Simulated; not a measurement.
# Ge2S8Lu4, r2SCAN: a self-consistent calculation at fixed positions

Program: an electronic-structure code (development build), plane waves with its own PAW datasets. The cell is a known structure type with other elements put in, then strained and with its atoms displaced. It was generated, and needn't be a real material.

## Input

Lengths are in Å, energies in eV and positions fractional. Keys for the starting density, mixing and convergence are left out.

```yaml
crystal:
  lattice:
    - [-0.015624, 5.434985, 5.470066]
    - [5.448099, -0.003932, 5.458374]
    - [5.460601, 5.435795, -0.016434]
  atoms:
    - { symbol: Ge, position: [0.993069, 0.997324, 0.01] }
    - { symbol: Ge, position: [0.254957, 0.247604, 0.259186] }
    - { symbol: S, position: [0.376037, 0.367341, 0.387662] }
    - { symbol: S, position: [0.369942, 0.873596, 0.883953] }
    - { symbol: S, position: [0.376444, 0.383309, 0.874086] }
    - { symbol: S, position: [0.870295, 0.363605, 0.868517] }
    - { symbol: S, position: [0.875966, 0.367694, 0.385341] }
    - { symbol: S, position: [0.869808, 0.868646, 0.88648] }
    - { symbol: S, position: [0.366609, 0.868845, 0.386052] }
    - { symbol: S, position: [0.897277, 0.858596, 0.382428] }
    - { symbol: Lu, position: [0.627713, 0.620024, 0.611764] }
    - { symbol: Lu, position: [0.125598, 0.632229, 0.623635] }
    - { symbol: Lu, position: [0.640934, 0.613902, 0.117069] }
    - { symbol: Lu, position: [0.627753, 0.133773, 0.610789] }
kpoints:
  mp_grid: { grid: [3, 3, 3], shift: [0.0, 0.5, 0.5] }
magnetization:
  spin_polarized: false
scf:
  occupations: { method: fermi_dirac }
  lower_state_search: "off"
hamiltonian:
  pseudopotentials: { kind: paw }
  xc: r2scan
basis:
  ecutwfc: 500
```

## Result

- Free energy: -74848.8056 eV per cell, -5346.3433 eV per atom (its zero depends on the PAW datasets)
- Energy extrapolated to zero smearing: -74848.7987 eV per cell
- Valence electrons: 176
- k-points at the start of the run: 14
- Spin: not polarised

Electrons near each atom are the smooth valence density's integral over a sphere (radii in Å: Ge 1.40, S 1.32, Lu 1.40). The spheres may overlap, only waves up to 11 Å⁻¹ are summed, and the values aren't ionic charges.

| Atom | Electrons |
|---|---|
| Ge 1 | 13.00 |
| Ge 2 | 12.92 |
| S 3 | 5.49 |
| S 4 | 5.39 |
| S 5 | 5.43 |
| S 6 | 5.45 |
| S 7 | 5.50 |
| S 8 | 5.46 |
| S 9 | 5.47 |
| S 10 | 5.49 |
| Lu 11 | 22.85 |
| Lu 12 | 22.88 |
| Lu 13 | 22.79 |
| Lu 14 | 22.83 |

Long-wave Fourier components of the smooth valence density, as its integral over the cell times exp(-iG·r), in electrons:

| h k l | d, Å | Re | Im |
|---|---|---|---|
| 0 0 1 | 6.313 | -22.5 | 17.0 |
| 1 0 0 | 6.312 | -17.0 | 21.1 |
| 0 1 0 | 6.294 | -21.0 | 17.9 |
| 1 1 1 | 6.288 | -19.7 | -17.4 |
| 1 1 0 | 5.472 | 3.52 | 0.88 |
| 0 1 1 | 5.462 | -0.58 | -0.06 |
| 1 0 1 | 5.437 | 3.00 | 0.93 |
| 1 0 -1 | 3.876 | 21.5 | 1.51 |
| 0 1 -1 | 3.859 | 21.7 | 2.70 |
| 1 2 1 | 3.856 | 21.6 | -3.68 |
| 2 1 1 | 3.855 | 21.3 | -3.03 |
| 1 -1 0 | 3.855 | 21.2 | -6.77 |
| 1 1 2 | 3.852 | 21.7 | -4.23 |
| 1 1 -1 | 3.303 | 32.6 | -37.0 |

This state isn't known to be the ground state.
